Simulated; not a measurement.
# Th2O8Si2, r2SCAN: a self-consistent calculation at fixed positions

Program: an electronic-structure code (development build), plane waves with its own PAW datasets. The cell matches entry 1532284 of the Crystallography Open Database, at 1.038 times its volume per atom.

## Input

Lengths are in Å, energies in eV and positions fractional. Keys for the starting density, mixing and convergence are left out.

```yaml
crystal:
  lattice:
    - [-3.543437, 3.543437, 3.199217]
    - [3.543437, -3.543437, 3.199217]
    - [3.543437, 3.543437, -3.199217]
  atoms:
    - { symbol: Th, position: [0.0, 0.0, 0.0] }
    - { symbol: Th, position: [0.75, 0.25, 0.5] }
    - { symbol: O, position: [0.513, 0.347, 0.166] }
    - { symbol: O, position: [0.097, 0.431, 0.334] }
    - { symbol: O, position: [0.181, 0.347, 0.834] }
    - { symbol: O, position: [0.097, 0.763, 0.666] }
    - { symbol: O, position: [0.237, 0.903, 0.334] }
    - { symbol: O, position: [0.653, 0.487, 0.834] }
    - { symbol: O, position: [0.569, 0.903, 0.666] }
    - { symbol: O, position: [0.653, 0.819, 0.166] }
    - { symbol: Si, position: [0.5, 0.5, 0.0] }
    - { symbol: Si, position: [0.25, 0.75, 0.5] }
kpoints:
  mp_grid: { grid: [4, 4, 4], shift: [0.0, 0.0, 0.0] }
magnetization:
  spin_polarized: false
scf:
  occupations: { method: fermi_dirac }
  lower_state_search: "off"
hamiltonian:
  pseudopotentials: { kind: paw }
  xc: r2scan
basis:
  ecutwfc: 500
```

## Result

- Free energy: -32336.1573 eV per cell, -2694.6798 eV per atom (its zero depends on the PAW datasets)
- Energy extrapolated to zero smearing: -32336.1573 eV per cell
- Valence electrons: 80
- k-points at the start of the run: 13
- Spin: not polarised

Electrons near each atom are the smooth valence density's integral over a sphere (radii in Å: Th 1.40, O 0.95, Si 1.40). The spheres may overlap, only waves up to 11 Å⁻¹ are summed, and the values aren't ionic charges.

| Atom | Electrons |
|---|---|
| Th 1 | 8.40 |
| Th 2 | 8.40 |
| O 3 | 5.96 |
| O 4 | 5.96 |
| O 5 | 5.96 |
| O 6 | 5.96 |
| O 7 | 5.96 |
| O 8 | 5.96 |
| O 9 | 5.96 |
| O 10 | 5.96 |
| Si 11 | 9.25 |
| Si 12 | 9.25 |

Long-wave Fourier components of the smooth valence density, as its integral over the cell times exp(-iG·r), in electrons:

| h k l | d, Å | Re | Im |
|---|---|---|---|
| 0 1 -1 | 4.749 | -0.05 | -0.05 |
| 1 0 0 | 4.749 | -0.05 | -0.05 |
| 0 1 0 | 4.749 | -0.05 | 0.05 |
| 1 0 -1 | 4.749 | -0.05 | 0.05 |
| 1 -1 1 | 3.543 | 23.0 | 0.00 |
| 1 -1 -1 | 3.543 | 23.0 | 0.00 |
| 0 1 -2 | 2.840 | -4.62 | 4.62 |
| 1 0 1 | 2.840 | -4.62 | 4.62 |
| 2 -1 0 | 2.840 | -4.62 | 4.62 |
| 0 1 1 | 2.840 | -4.62 | -4.62 |
| 1 0 -2 | 2.840 | -4.62 | -4.62 |
| 1 -2 0 | 2.840 | -4.62 | 4.62 |
| 1 -2 1 | 2.840 | -4.62 | -4.62 |
| 2 -1 -1 | 2.840 | -4.62 | -4.62 |

This state isn't known to be the ground state.
